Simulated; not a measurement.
# N2Cd2S8Li4, a composed functional: a self-consistent calculation at fixed positions

Program: an electronic-structure code (development build), plane waves with its own PAW datasets. The cell is a known structure type with other elements put in, at an estimated volume, with no exact symmetry. It was generated, and needn't be a real material.

## Input

Lengths are in Å, energies in eV and positions fractional. Keys for the starting density, mixing and convergence are left out.

```yaml
crystal:
  lattice:
    - [7.67496523, -0.01283796, 0.08315135]
    - [-0.01124586, 6.66905175, -0.03060293]
    - [0.06781915, -0.02849532, 6.19989603]
  atoms:
    - { symbol: "N", position: [0.505363, 0.164013, 0.79414] }
    - { symbol: "N", position: [0.007346, 0.836777, 0.314998] }
    - { symbol: Cd, position: [0.488873, 0.842151, 0.299844] }
    - { symbol: Cd, position: [0.01108, 0.189324, 0.804235] }
    - { symbol: S, position: [0.49327, 0.185002, 0.154831] }
    - { symbol: S, position: [0.987103, 0.806303, 0.672508] }
    - { symbol: S, position: [0.499224, 0.84345, 0.707846] }
    - { symbol: S, position: [0.011524, 0.157732, 0.179218] }
    - { symbol: S, position: [0.267213, 0.340255, 0.683027] }
    - { symbol: S, position: [0.234594, 0.661252, 0.176779] }
    - { symbol: S, position: [0.753317, 0.349366, 0.681572] }
    - { symbol: S, position: [0.748434, 0.650471, 0.160478] }
    - { symbol: Li, position: [0.246845, 0.330329, 0.324582] }
    - { symbol: Li, position: [0.264246, 0.679969, 0.807181] }
    - { symbol: Li, position: [0.734128, 0.32891, 0.303661] }
    - { symbol: Li, position: [0.740729, 0.671414, 0.812144] }
kpoints:
  mp_grid: { grid: [3, 3, 3], shift: [0.5, 0.0, 0.0] }
magnetization:
  spin_polarized: false
scf:
  occupations: { method: fermi_dirac }
  lower_state_search: "off"
hamiltonian:
  pseudopotentials: { kind: paw }
  xc:
    exchange: { pbe: { weight: 1.0, kappa: 0.818, mu: 0.1676 } }
    correlation: lyp
basis:
  ecutwfc: 420
```

## Result

- Free energy: -25136.9899 eV per cell, -1571.0619 eV per atom (its zero depends on the PAW datasets)
- Energy extrapolated to zero smearing: -25136.8487 eV per cell
- Valence electrons: 110
- k-points at the start of the run: 14
- Spin: not polarised

Electrons near each atom are the smooth valence density's integral over a sphere (radii in Å: N 1.02, Cd 1.40, S 1.32, Li 1.40). The spheres may overlap, only waves up to 11 Å⁻¹ are summed, and the values aren't ionic charges.

| Atom | Electrons |
|---|---|
| N 1 | 4.24 |
| N 2 | 4.21 |
| Cd 3 | 18.87 |
| Cd 4 | 19.00 |
| S 5 | 5.18 |
| S 6 | 5.10 |
| S 7 | 5.20 |
| S 8 | 5.20 |
| S 9 | 5.25 |
| S 10 | 5.18 |
| S 11 | 5.18 |
| S 12 | 5.15 |
| Li 13 | 3.18 |
| Li 14 | 3.20 |
| Li 15 | 3.06 |
| Li 16 | 3.44 |

Long-wave Fourier components of the smooth valence density, as its integral over the cell times exp(-iG·r), in electrons:

| h k l | d, Å | Re | Im |
|---|---|---|---|
| 1 0 0 | 7.674 | -0.62 | -2.75 |
| 0 1 0 | 6.669 | 14.6 | -1.44 |
| 0 0 1 | 6.199 | 1.87 | 1.05 |
| 1 -1 0 | 5.042 | -2.43 | 19.6 |
| 1 1 0 | 5.026 | -3.52 | -23.3 |
| 1 0 1 | 4.874 | 5.63 | 22.8 |
| 1 0 -1 | 4.771 | 7.83 | -21.9 |
| 0 1 -1 | 4.561 | -26.3 | -6.01 |
| 0 1 1 | 4.520 | 25.0 | -11.5 |
| 1 -1 1 | 3.953 | 1.93 | 12.0 |
| 1 1 1 | 3.918 | 3.31 | 4.60 |
| 1 1 -1 | 3.890 | 1.45 | -8.63 |
| 1 -1 -1 | 3.871 | 5.64 | -9.72 |
| 2 0 0 | 3.837 | 29.1 | -0.38 |

This state isn't known to be the ground state.
